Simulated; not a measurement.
# ThB6, r2SCAN: a self-consistent calculation at fixed positions

Program: an electronic-structure code (development build), plane waves with its own PAW datasets. The cell is a known structure type with other elements put in, then strained and with its atoms displaced. It was generated, and needn't be a real material.

## Input

Lengths are in Å, energies in eV and positions fractional. Keys for the starting density, mixing and convergence are left out.

```yaml
crystal:
  lattice:
    - [4.3356, -0.018095, -0.105653]
    - [-0.018095, 3.971865, 0.052642]
    - [-0.105653, 0.052642, 4.146926]
  atoms:
    - { symbol: Th, position: [0.017187, 0.992912, 0.003749] }
    - { symbol: B, position: [0.519631, 0.516108, 0.20522] }
    - { symbol: B, position: [0.532674, 0.524257, 0.817839] }
    - { symbol: B, position: [0.180302, 0.499735, 0.515977] }
    - { symbol: B, position: [0.813485, 0.500156, 0.4708] }
    - { symbol: B, position: [0.491058, 0.195984, 0.484666] }
    - { symbol: B, position: [0.509449, 0.790227, 0.4879] }
kpoints:
  mp_grid: { grid: [4, 5, 4], shift: [0.0, 0.0, 0.0] }
magnetization:
  spin_polarized: false
scf:
  occupations: { method: tetrahedron }
  lower_state_search: "off"
hamiltonian:
  pseudopotentials: { kind: paw }
  xc: r2scan
basis:
  ecutwfc: 500
```

## Result

- Free energy: -14186.3368 eV per cell, -2026.6195 eV per atom (its zero depends on the PAW datasets)
- Valence electrons: 30
- k-points at the start of the run: 42
- Spin: not polarised

Electrons near each atom are the smooth valence density's integral over a sphere (radii in Å: Th 1.40, B 1.15). The spheres may overlap, only waves up to 11 Å⁻¹ are summed, and the values aren't ionic charges.

| Atom | Electrons |
|---|---|
| Th 1 | 8.50 |
| B 2 | 3.82 |
| B 3 | 3.40 |
| B 4 | 3.37 |
| B 5 | 3.62 |
| B 6 | 3.51 |
| B 7 | 3.80 |

Long-wave Fourier components of the smooth valence density, as its integral over the cell times exp(-iG·r), in electrons:

| h k l | d, Å | Re | Im |
|---|---|---|---|
| 1 0 0 | 4.331 | -0.06 | 0.01 |
| 0 0 1 | 4.142 | -0.36 | -0.80 |
| 0 1 0 | 3.971 | -0.69 | 0.84 |
| 1 0 -1 | 3.071 | 4.42 | -0.53 |
| 1 -1 0 | 2.938 | 4.51 | -0.66 |
| 1 0 1 | 2.922 | 4.46 | 0.01 |
| 1 1 0 | 2.916 | 4.01 | -1.15 |
| 0 1 1 | 2.904 | 4.30 | 0.32 |
| 0 1 -1 | 2.830 | 4.18 | 0.15 |
| 1 -1 -1 | 2.458 | 4.72 | -0.34 |
| 1 1 -1 | 2.401 | 4.50 | -0.16 |
| 1 1 1 | 2.368 | 3.99 | -0.32 |
| 1 -1 1 | 2.339 | 3.51 | -0.43 |
| 2 0 0 | 2.166 | 3.45 | -0.86 |

This state isn't known to be the ground state.
